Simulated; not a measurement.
# Tl2Sn2FeO3La, r2SCAN: a self-consistent calculation at fixed positions

Program: an electronic-structure code (development build), plane waves with its own PAW datasets. The cell is a stack of two films. It was generated, and needn't be a real material.

## Input

Lengths are in Å, energies in eV and positions fractional. Keys for the starting density, mixing and convergence are left out.

```yaml
crystal:
  lattice:
    - [4.223487, 0.06292, -0.115917]
    - [-0.080797, -5.519176, 0.029234]
    - [-0.236671, -0.046481, 8.487218]
  atoms:
    - { symbol: Tl, position: [0.145112, 0.54293, 0.156233] }
    - { symbol: Sn, position: [0.63262, 0.533952, 0.459265] }
    - { symbol: Sn, position: [0.646674, 0.014872, 0.157076] }
    - { symbol: Tl, position: [0.128804, 0.019035, 0.463195] }
    - { symbol: Fe, position: [0.282303, 0.353032, 0.722885] }
    - { symbol: O, position: [0.288778, 0.624217, 0.877353] }
    - { symbol: O, position: [0.277812, 0.112144, 0.871185] }
    - { symbol: O, position: [0.800994, 0.359698, 0.733295] }
    - { symbol: La, position: [0.789583, 0.871317, 0.719972] }
kpoints:
  mp_grid: { grid: [4, 3, 2], shift: [0.0, 0.5, 0.5] }
magnetization:
  spin_polarized: true
scf:
  occupations: { method: methfessel_paxton, width: 0.0188 }
hamiltonian:
  pseudopotentials: { kind: paw }
  xc: r2scan
basis:
  ecutwfc: 500
```

## Result

- Free energy: -47449.0379 eV per cell, -5272.1153 eV per atom (its zero depends on the PAW datasets)
- Energy extrapolated to zero smearing: -47449.0379 eV per cell
- Valence electrons: 99
- k-points at the start of the run: 12
- Spin: collinear
- Total spin moment of the cell: about 3.8 μB

Electrons near each atom are the smooth valence density's integral over a sphere (radii in Å: Tl 1.40, Sn 1.40, Fe 1.40, O 0.95, La 1.40). The spheres may overlap, only waves up to 11 Å⁻¹ are summed, and the values aren't ionic charges. The spin moments are the program's own, from other spheres that don't overlap.

| Atom | Electrons | Spin moment, μB |
|---|---|---|
| Tl 1 | 11.19 | -0.01 |
| Sn 2 | 12.17 | -0.06 |
| Sn 3 | 11.98 | -0.04 |
| Tl 4 | 11.40 | -0.03 |
| Fe 5 | 15.77 | 3.23 |
| O 6 | 5.53 | 0.22 |
| O 7 | 5.57 | 0.27 |
| O 8 | 5.58 | 0.11 |
| La 9 | 8.16 | -0.03 |

Long-wave Fourier components of the smooth valence density, as its integral over the cell times exp(-iG·r), in electrons:

| h k l | d, Å | Re | Im |
|---|---|---|---|
| 0 0 1 | 8.477 | -6.98 | 11.8 |
| 0 1 0 | 5.517 | -5.96 | -6.76 |
| 0 1 1 | 4.644 | 13.8 | -5.85 |
| 0 1 -1 | 4.604 | -8.97 | 8.63 |
| 0 0 2 | 4.239 | -13.7 | -5.88 |
| 1 0 0 | 4.217 | -2.77 | -10.3 |
| 1 0 -1 | 3.862 | -11.6 | -6.67 |
| 1 0 1 | 3.696 | 9.18 | -7.10 |
| 1 -1 0 | 3.399 | 11.5 | 6.79 |
| 0 1 2 | 3.377 | 2.81 | 9.96 |
| 0 1 -2 | 3.346 | 7.37 | 10.1 |
| 1 1 0 | 3.304 | -5.78 | 8.87 |
| 1 -1 -1 | 3.211 | -22.4 | -2.24 |
| 1 1 -1 | 3.119 | -11.0 | 21.1 |

This state isn't known to be the ground state.
